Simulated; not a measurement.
# Fe4C4O12, PBE +U: a self-consistent calculation at fixed positions

Program: an electronic-structure code (development build), plane waves with its own PAW datasets. The cell matches entry 9015534 of the Crystallography Open Database, at 1.006 times its volume per atom.

## Input

Lengths are in Å, energies in eV and positions fractional. Keys for the starting density, mixing and convergence are left out.

```yaml
crystal:
  lattice:
    - [2.35181802, 1.35782168, 5.15388843]
    - [-4.70363603, 2.71564336, 10.30777687]
    - [0.0, -2.71564336, 5.15388843]
  atoms:
    - { symbol: Fe, position: [0.0, 0.0, 0.0] }
    - { symbol: Fe, position: [0.0, 0.5, 0.0] }
    - { symbol: Fe, position: [0.5, 0.25, 0.5] }
    - { symbol: Fe, position: [0.5, 0.75, 0.5] }
    - { symbol: C, position: [0.25, 0.125, 0.25] }
    - { symbol: C, position: [0.25, 0.625, 0.25] }
    - { symbol: C, position: [0.75, 0.375, 0.75] }
    - { symbol: C, position: [0.75, 0.875, 0.75] }
    - { symbol: O, position: [0.5245, 0.48775, 0.25] }
    - { symbol: O, position: [0.5245, 0.98775, 0.25] }
    - { symbol: O, position: [0.25, 0.26225, 0.9755] }
    - { symbol: O, position: [0.25, 0.76225, 0.9755] }
    - { symbol: O, position: [0.9755, 0.125, 0.5245] }
    - { symbol: O, position: [0.9755, 0.625, 0.5245] }
    - { symbol: O, position: [0.4755, 0.01225, 0.75] }
    - { symbol: O, position: [0.4755, 0.51225, 0.75] }
    - { symbol: O, position: [0.75, 0.23775, 0.0245] }
    - { symbol: O, position: [0.75, 0.73775, 0.0245] }
    - { symbol: O, position: [0.0245, 0.375, 0.4755] }
    - { symbol: O, position: [0.0245, 0.875, 0.4755] }
kpoints:
  mp_grid: { grid: [5, 3, 5], shift: [0.0, 0.0, 0.0] }
magnetization:
  spin_polarized: true
scf:
  occupations: { method: fermi_dirac }
hamiltonian:
  pseudopotentials: { kind: paw }
  xc: pbe
  hubbard:
    projectors: all-electron-ortho-atomic
    sites: [{ species: Fe, l: d, u: 2.89, j: 1.0 }]
basis:
  ecutwfc: 420
```

## Result

- Free energy: -25727.4314 eV per cell, -1286.3716 eV per atom (its zero depends on the PAW datasets)
- Energy extrapolated to zero smearing: -25727.4305 eV per cell
- Valence electrons: 152
- k-points at the start of the run: 38 (the crystal's symmetry wasn't imposed)
- Spin: collinear
- Total spin moment of the cell: about 0.0 μB

Electrons near each atom are the smooth valence density's integral over a sphere (radii in Å: Fe 1.40, C 1.06, O 0.95). The spheres may overlap, only waves up to 11 Å⁻¹ are summed, and the values aren't ionic charges. The spin moments are the program's own, from other spheres that don't overlap.

| Atom | Electrons | Spin moment, μB |
|---|---|---|
| Fe 1 | 15.25 | -3.42 |
| Fe 2 | 15.25 | -3.42 |
| Fe 3 | 15.25 | 3.42 |
| Fe 4 | 15.25 | 3.42 |
| C 5 | 5.90 | 0.00 |
| C 6 | 5.90 | 0.00 |
| C 7 | 5.90 | 0.00 |
| C 8 | 5.90 | 0.00 |
| O 9 | 5.97 | 0.00 |
| O 10 | 5.97 | 0.00 |
| O 11 | 5.97 | -0.01 |
| O 12 | 5.97 | -0.01 |
| O 13 | 5.97 | 0.01 |
| O 14 | 5.97 | 0.01 |
| O 15 | 5.97 | 0.00 |
| O 16 | 5.97 | 0.00 |
| O 17 | 5.97 | -0.01 |
| O 18 | 5.97 | -0.01 |
| O 19 | 5.97 | 0.01 |
| O 20 | 5.97 | 0.01 |

Long-wave Fourier components of the smooth valence density, as its integral over the cell times exp(-iG·r), in electrons:

| h k l | d, Å | Re | Im |
|---|---|---|---|
| 1 0 0 | 3.939 | -0.07 | 0.00 |
| 0 2 0 | 3.939 | 0.07 | 0.00 |
| 0 2 1 | 3.604 | 26.1 | 0.00 |
| 1 0 1 | 3.604 | 26.1 | 0.00 |
| 1 2 0 | 3.604 | 26.3 | 0.00 |
| 1 4 1 | 2.804 | 62.8 | 0.00 |
| 2 2 1 | 2.804 | 62.8 | 0.00 |
| 1 2 2 | 2.804 | 62.5 | 0.00 |
| 2 4 2 | 2.577 | -13.2 | 0.00 |
| 1 4 2 | 2.463 | 0.11 | 0.00 |
| 2 2 2 | 2.463 | -0.11 | 0.00 |
| 1 -2 0 | 2.352 | 25.7 | 0.00 |
| 1 0 -1 | 2.352 | 25.9 | 0.00 |
| 0 2 -1 | 2.352 | 25.9 | 0.00 |

This state isn't known to be the ground state.
